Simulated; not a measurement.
# Gd4Rh4, PBE: a self-consistent calculation at fixed positions

Program: an electronic-structure code (development build), plane waves with its own PAW datasets. The cell is strained, with displaced atoms. It was generated, and needn't be a real material.

## Input

Lengths are in Å, energies in eV and positions fractional. Keys for the starting density, mixing and convergence are left out.

```yaml
crystal:
  lattice:
    - [6.891149, -0.129299, 0.081939]
    - [-0.129299, 6.95254, 0.012558]
    - [0.040969, 0.006279, 3.421071]
  atoms:
    - { symbol: Gd, position: [0.010968, 0.016797, 0.958052] }
    - { symbol: Gd, position: [0.987114, 0.4958, 0.96797] }
    - { symbol: Gd, position: [0.494216, 0.980138, 0.003318] }
    - { symbol: Gd, position: [0.501461, 0.52271, 0.019491] }
    - { symbol: Rh, position: [0.25429, 0.24128, 0.508831] }
    - { symbol: Rh, position: [0.255378, 0.755361, 0.450431] }
    - { symbol: Rh, position: [0.744669, 0.255911, 0.485963] }
    - { symbol: Rh, position: [0.756934, 0.760072, 0.487286] }
kpoints:
  mp_grid: { grid: [3, 3, 5], shift: [0.5, 0.5, 0.5] }
magnetization:
  spin_polarized: false
scf:
  occupations: { method: fermi_dirac }
  lower_state_search: "off"
hamiltonian:
  pseudopotentials: { kind: paw }
  xc: pbe
basis:
  ecutwfc: 420
```

## Result

- Free energy: -62917.5639 eV per cell, -7864.6955 eV per atom (its zero depends on the PAW datasets)
- Energy extrapolated to zero smearing: -62916.0032 eV per cell
- Valence electrons: 140
- k-points at the start of the run: 23
- Spin: not polarised

Electrons near each atom are the smooth valence density's integral over a sphere (radii in Å: Gd 1.40, Rh 1.40). The spheres may overlap, only waves up to 11 Å⁻¹ are summed, and the values aren't ionic charges.

| Atom | Electrons |
|---|---|
| Gd 1 | 16.01 |
| Gd 2 | 15.97 |
| Gd 3 | 16.03 |
| Gd 4 | 15.99 |
| Rh 5 | 16.19 |
| Rh 6 | 16.25 |
| Rh 7 | 16.16 |
| Rh 8 | 16.21 |

Long-wave Fourier components of the smooth valence density, as its integral over the cell times exp(-iG·r), in electrons:

| h k l | d, Å | Re | Im |
|---|---|---|---|
| 0 1 0 | 6.949 | 1.74 | 2.15 |
| 1 0 0 | 6.886 | -0.87 | -0.25 |
| 1 -1 0 | 4.985 | -0.07 | 1.05 |
| 1 1 0 | 4.802 | -0.06 | -8.34 |
| 0 2 0 | 3.474 | -1.69 | -0.36 |
| 2 0 0 | 3.443 | -0.98 | 2.62 |
| 0 0 1 | 3.420 | -0.87 | -1.28 |
| 1 -2 0 | 3.150 | 3.85 | 1.19 |
| 2 -1 0 | 3.132 | 0.78 | -3.64 |
| 1 0 1 | 3.093 | -0.93 | 5.98 |
| 0 1 1 | 3.074 | 3.14 | 3.62 |
| 0 1 -1 | 3.063 | -5.79 | 0.39 |
| 1 2 0 | 3.056 | -1.72 | -1.37 |
| 2 1 0 | 3.040 | -3.27 | -0.59 |

This state isn't known to be the ground state.
